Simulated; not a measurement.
# K2Al2S4O16, PBE: a self-consistent calculation at fixed positions

Program: an electronic-structure code (development build), plane waves with its own PAW datasets. The cell is strained, with displaced atoms. It was generated, and needn't be a real material.

## Input

Lengths are in Å, energies in eV and positions fractional. Keys for the starting density, mixing and convergence are left out.

```yaml
crystal:
  lattice:
    - [7.279649, 4.331641, -0.014062]
    - [-2.268409, 4.057734, -0.060216]
    - [4.813063, 0.04188, 7.736626]
  atoms:
    - { symbol: K, position: [0.020505, 0.969856, 0.979125] }
    - { symbol: K, position: [0.513616, 0.442455, 0.987495] }
    - { symbol: Al, position: [0.269719, 0.756398, 0.485609] }
    - { symbol: Al, position: [0.754484, 0.209828, 0.504034] }
    - { symbol: S, position: [0.070784, 0.595999, 0.223916] }
    - { symbol: S, position: [0.576435, 0.095034, 0.209114] }
    - { symbol: S, position: [0.463586, 0.861302, 0.782341] }
    - { symbol: S, position: [0.933577, 0.4039, 0.805889] }
    - { symbol: O, position: [0.145597, 0.53085, 0.039737] }
    - { symbol: O, position: [0.640583, 0.024996, 0.033359] }
    - { symbol: O, position: [0.366768, 0.995063, 0.96195] }
    - { symbol: O, position: [0.826865, 0.477374, 0.99202] }
    - { symbol: O, position: [0.992331, 0.355251, 0.320101] }
    - { symbol: O, position: [0.498403, 0.852247, 0.319189] }
    - { symbol: O, position: [0.167029, 0.827613, 0.32942] }
    - { symbol: O, position: [0.668567, 0.317103, 0.299202] }
    - { symbol: O, position: [0.351611, 0.315559, 0.297411] }
    - { symbol: O, position: [0.831814, 0.815272, 0.299787] }
    - { symbol: O, position: [0.333945, 0.989955, 0.678771] }
    - { symbol: O, position: [0.835779, 0.465186, 0.661001] }
    - { symbol: O, position: [0.135988, 0.517971, 0.678163] }
    - { symbol: O, position: [0.642651, 0.990224, 0.67921] }
    - { symbol: O, position: [0.487283, 0.511332, 0.676148] }
    - { symbol: O, position: [0.017311, 0.04483, 0.685145] }
kpoints:
  mp_grid: { grid: [3, 4, 3], shift: [0.0, 0.5, 0.5] }
magnetization:
  spin_polarized: false
scf:
  occupations: { method: fermi_dirac, width: 0.0924 }
  lower_state_search: "off"
hamiltonian:
  pseudopotentials: { kind: paw }
  xc: pbe
basis:
  ecutwfc: 420
```

## Result

- Free energy: -16824.0428 eV per cell, -701.0018 eV per atom (its zero depends on the PAW datasets)
- Energy extrapolated to zero smearing: -16824.0413 eV per cell
- Valence electrons: 144
- k-points at the start of the run: 18
- Spin: not polarised

Electrons near each atom are the smooth valence density's integral over a sphere (radii in Å: K 1.40, Al 1.40, S 1.32, O 0.95). The spheres may overlap, only waves up to 11 Å⁻¹ are summed, and the values aren't ionic charges.

| Atom | Electrons |
|---|---|
| K 1 | 7.91 |
| K 2 | 7.96 |
| Al 3 | 2.06 |
| Al 4 | 2.03 |
| S 5 | 7.77 |
| S 6 | 8.41 |
| S 7 | 8.26 |
| S 8 | 7.39 |
| O 9 | 5.92 |
| O 10 | 6.05 |
| O 11 | 5.99 |
| O 12 | 5.87 |
| O 13 | 5.75 |
| O 14 | 5.72 |
| O 15 | 5.62 |
| O 16 | 5.71 |
| O 17 | 5.58 |
| O 18 | 5.51 |
| O 19 | 5.54 |
| O 20 | 5.54 |
| O 21 | 5.56 |
| O 22 | 5.78 |
| O 23 | 5.70 |
| O 24 | 5.69 |

Long-wave Fourier components of the smooth valence density, as the integral over the cell of the density times exp(-iG·r), in electrons:

| h k l | d, Å | Re | Im |
|---|---|---|---|
| 0 0 1 | 7.712 | 10.5 | -0.65 |
| 1 0 0 | 7.432 | -2.09 | 1.02 |
| 1 0 1 | 7.414 | 0.37 | 1.67 |
| 0 1 -1 | 4.481 | 0.07 | -3.73 |
| 0 1 0 | 4.417 | 0.36 | -1.81 |
| 1 0 -1 | 4.400 | -3.33 | 1.44 |
| 1 0 2 | 4.389 | 2.06 | 1.11 |
| 2 0 1 | 4.234 | -0.90 | 2.25 |
| 1 1 0 | 4.120 | -4.19 | 0.00 |
| 1 -1 1 | 4.028 | -3.72 | -3.73 |
| 0 0 2 | 3.856 | -19.5 | -1.74 |
| 2 0 0 | 3.716 | 17.1 | -4.32 |
| 2 0 2 | 3.707 | -14.9 | 1.98 |
| 1 1 -1 | 3.672 | -16.6 | 1.70 |

This state isn't known to be the ground state.
